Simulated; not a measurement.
# Ca2H2I2, PBE: a self-consistent calculation at fixed positions

Program: an electronic-structure code (development build), plane waves with its own PAW datasets. The cell is a known structure type with other elements put in, at an estimated volume, with no exact symmetry. It was generated, and needn't be a real material.

## Input

Lengths are in Å, energies in eV and positions fractional. Keys for the starting density, mixing and convergence are left out.

```yaml
crystal:
  lattice:
    - [4.12176645, 0.08977992, 0.07021819]
    - [0.08977992, 4.00999232, 0.04309282]
    - [0.14398612, 0.08836477, 8.62733162]
  atoms:
    - { symbol: Ca, position: [0.005597, 0.488549, 0.142407] }
    - { symbol: Ca, position: [0.527662, 0.990129, 0.870626] }
    - { symbol: H, position: [0.983687, 0.967111, 3.2e-05] }
    - { symbol: H, position: [0.516006, 0.496807, 0.998668] }
    - { symbol: I, position: [0.006168, 0.506383, 0.678033] }
    - { symbol: I, position: [0.481211, 0.025483, 0.336512] }
kpoints:
  mp_grid: { grid: [5, 5, 2], shift: [0.5, 0.0, 0.5] }
magnetization:
  spin_polarized: false
scf:
  occupations: { method: fermi_dirac, width: 0.144 }
hamiltonian:
  pseudopotentials: { kind: paw }
  xc: pbe
basis:
  ecutwfc: 420
```

## Result

- Free energy: -18697.8037 eV per cell, -3116.3006 eV per atom (its zero depends on the PAW datasets)
- Energy extrapolated to zero smearing: -18697.8037 eV per cell
- Valence electrons: 56
- k-points at the start of the run: 25
- Spin: not polarised

Electrons near each atom are the smooth valence density's integral over a sphere (radii in Å: Ca 1.40, H 0.66, I 1.40). The spheres may overlap, only waves up to 11 Å⁻¹ are summed, and the values aren't ionic charges.

| Atom | Electrons |
|---|---|
| Ca 1 | 8.38 |
| Ca 2 | 8.41 |
| H 3 | 0.66 |
| H 4 | 0.66 |
| I 5 | 15.14 |
| I 6 | 15.13 |

Long-wave Fourier components of the smooth valence density, as its integral over the cell times exp(-iG·r), in electrons:

| h k l | d, Å | Re | Im |
|---|---|---|---|
| 0 0 1 | 8.622 | -1.26 | 0.23 |
| 0 0 2 | 4.311 | -14.1 | 1.47 |
| 1 0 0 | 4.117 | 0.18 | -0.81 |
| 0 1 0 | 4.006 | -0.17 | -1.39 |
| 1 0 1 | 3.764 | -1.24 | 13.0 |
| 1 0 -1 | 3.668 | 2.36 | -9.33 |
| 0 1 1 | 3.661 | -3.20 | -10.0 |
| 0 1 -1 | 3.606 | 2.21 | 11.8 |
| 1 0 2 | 3.028 | -2.92 | -27.1 |
| 0 1 2 | 2.964 | 3.46 | 28.3 |
| 1 1 0 | 2.936 | -29.2 | 1.79 |
| 1 0 -2 | 2.929 | -2.02 | 28.2 |
| 0 1 -2 | 2.906 | 1.44 | -26.3 |
| 0 0 3 | 2.874 | 11.7 | -1.51 |

This state isn't known to be the ground state.
